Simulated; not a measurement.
# Ce2Os4, PBE: a self-consistent calculation at fixed positions

Program: an electronic-structure code (development build), plane waves with its own PAW datasets. The cell is strained, with displaced atoms. It was generated, and needn't be a real material.

## Input

Lengths are in Å, energies in eV and positions fractional. Keys for the starting density, mixing and convergence are left out.

```yaml
crystal:
  lattice:
    - [0.104868, 3.702884, 3.578819]
    - [3.790293, 0.026191, 3.657496]
    - [3.741572, 3.73284, 0.074912]
  atoms:
    - { symbol: Ce, position: [0.993267, 0.99947, 0.002335], spin: 1.0 }
    - { symbol: Ce, position: [0.238086, 0.267108, 0.249315], spin: 1.0 }
    - { symbol: Os, position: [0.630573, 0.622513, 0.617482], spin: 2.0 }
    - { symbol: Os, position: [0.11911, 0.624617, 0.631137], spin: 2.0 }
    - { symbol: Os, position: [0.634088, 0.619572, 0.122634], spin: 2.0 }
    - { symbol: Os, position: [0.620401, 0.123664, 0.626297], spin: 2.0 }
kpoints:
  mp_grid: { grid: [4, 4, 4], shift: [0.5, 0.0, 0.0] }
magnetization:
  spin_polarized: true
scf:
  occupations: { method: fermi_dirac, width: 0.0148 }
hamiltonian:
  pseudopotentials: { kind: paw }
  xc: pbe
basis:
  ecutwfc: 420
```

## Result

- Free energy: -58689.4094 eV per cell, -9781.5682 eV per atom (its zero depends on the PAW datasets)
- Energy extrapolated to zero smearing: -58689.4078 eV per cell
- Valence electrons: 88
- k-points at the start of the run: 32
- Spin: collinear, with every site's spin moment under 0.01 μB

Electrons near each atom are the smooth valence density's integral over a sphere (radii in Å: Ce 1.40, Os 1.40). The spheres may overlap, only waves up to 11 Å⁻¹ are summed, and the values aren't ionic charges.

| Atom | Electrons |
|---|---|
| Ce 1 | 9.72 |
| Ce 2 | 9.72 |
| Os 3 | 15.33 |
| Os 4 | 15.39 |
| Os 5 | 15.38 |
| Os 6 | 15.33 |

Long-wave Fourier components of the smooth valence density, as the integral over the cell of the density times exp(-iG·r), in electrons:

| h k l | d, Å | Re | Im |
|---|---|---|---|
| 1 1 1 | 4.311 | -9.45 | -9.33 |
| 0 1 0 | 4.271 | -10.7 | 9.27 |
| 0 0 1 | 4.193 | -9.39 | 9.55 |
| 1 0 0 | 4.149 | -8.14 | 10.7 |
| 0 1 1 | 3.711 | -0.21 | 0.59 |
| 1 0 1 | 3.704 | 0.86 | -0.36 |
| 1 1 0 | 3.578 | -1.28 | 0.46 |
| 1 1 2 | 2.642 | 6.97 | -0.82 |
| 1 2 1 | 2.632 | 6.85 | -0.78 |
| 1 -1 0 | 2.602 | 6.62 | -0.77 |
| 0 1 -1 | 2.576 | 6.52 | -0.51 |
| 2 1 1 | 2.572 | 6.48 | 0.10 |
| 1 0 -1 | 2.523 | 6.20 | 0.04 |
| 1 2 2 | 2.266 | 11.9 | -10.4 |

This state isn't known to be the ground state. An open f shell has many self-consistent states, and a run often ends in a higher one.
